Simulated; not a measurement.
# BrPbF6, r2SCAN: a self-consistent calculation at fixed positions

Program: an electronic-structure code (development build), plane waves with its own PAW datasets. The cell is a known structure type with other elements put in, then strained and with its atoms displaced. It was generated, and needn't be a real material.

## Input

Lengths are in Å, energies in eV and positions fractional. Keys for the starting density, mixing and convergence are left out.

```yaml
crystal:
  lattice:
    - [2.696302, 4.791658, 0.040859]
    - [-2.873763, 4.894116, 0.023403]
    - [-2.799137, 1.698406, 4.732624]
  atoms:
    - { symbol: Br, position: [0.002024, 0.000553, 0.013895] }
    - { symbol: Pb, position: [0.522057, 0.024538, 0.49153] }
    - { symbol: F, position: [0.239932, 0.849983, 0.768396] }
    - { symbol: F, position: [0.883397, 0.504504, 0.753049] }
    - { symbol: F, position: [0.650808, 0.113914, 0.761357] }
    - { symbol: F, position: [0.735992, 0.149638, 0.231865] }
    - { symbol: F, position: [0.086129, 0.545143, 0.208343] }
    - { symbol: F, position: [0.365272, 0.833834, 0.279061] }
kpoints:
  mp_grid: { grid: [4, 5, 4], shift: [0.0, 0.5, 0.0] }
magnetization:
  spin_polarized: false
scf:
  occupations: { method: gaussian, width: 0.1222 }
  lower_state_search: "off"
hamiltonian:
  pseudopotentials: { kind: paw }
  xc: r2scan
basis:
  ecutwfc: 500
```

## Result

- Free energy: -19563.5996 eV per cell, -2445.4499 eV per atom (its zero depends on the PAW datasets)
- Energy extrapolated to zero smearing: -19563.5790 eV per cell
- Valence electrons: 63
- k-points at the start of the run: 42
- Spin: not polarised

Electrons near each atom are the smooth valence density's integral over a sphere (radii in Å: Br 1.40, Pb 1.40, F 0.96). The spheres may overlap, only waves up to 11 Å⁻¹ are summed, and the values aren't ionic charges.

| Atom | Electrons |
|---|---|
| Br 1 | 6.07 |
| Pb 2 | 12.13 |
| F 3 | 6.64 |
| F 4 | 6.68 |
| F 5 | 6.71 |
| F 6 | 6.77 |
| F 7 | 6.66 |
| F 8 | 6.64 |

Long-wave Fourier components of the smooth valence density, as its integral over the cell times exp(-iG·r), in electrons:

| h k l | d, Å | Re | Im |
|---|---|---|---|
| 0 0 1 | 4.730 | -3.35 | -0.52 |
| 0 1 1 | 4.637 | -6.03 | 0.99 |
| 1 1 0 | 4.562 | -1.86 | 4.37 |
| 1 0 0 | 4.522 | -3.56 | 2.62 |
| 0 1 0 | 4.033 | 15.9 | 1.75 |
| 1 1 1 | 4.024 | 16.3 | -1.34 |
| 1 0 -1 | 3.925 | 19.0 | -1.86 |
| 0 1 2 | 2.876 | 4.23 | 0.84 |
| 1 0 1 | 2.860 | 7.15 | 0.31 |
| 1 1 -1 | 2.843 | 5.17 | 1.30 |
| 1 2 1 | 2.837 | -5.67 | -3.23 |
| 1 -1 -1 | 2.784 | -3.34 | -1.43 |
| 2 1 0 | 2.748 | -8.89 | -4.51 |
| 1 1 2 | 2.463 | -3.00 | 1.94 |

This state isn't known to be the ground state.
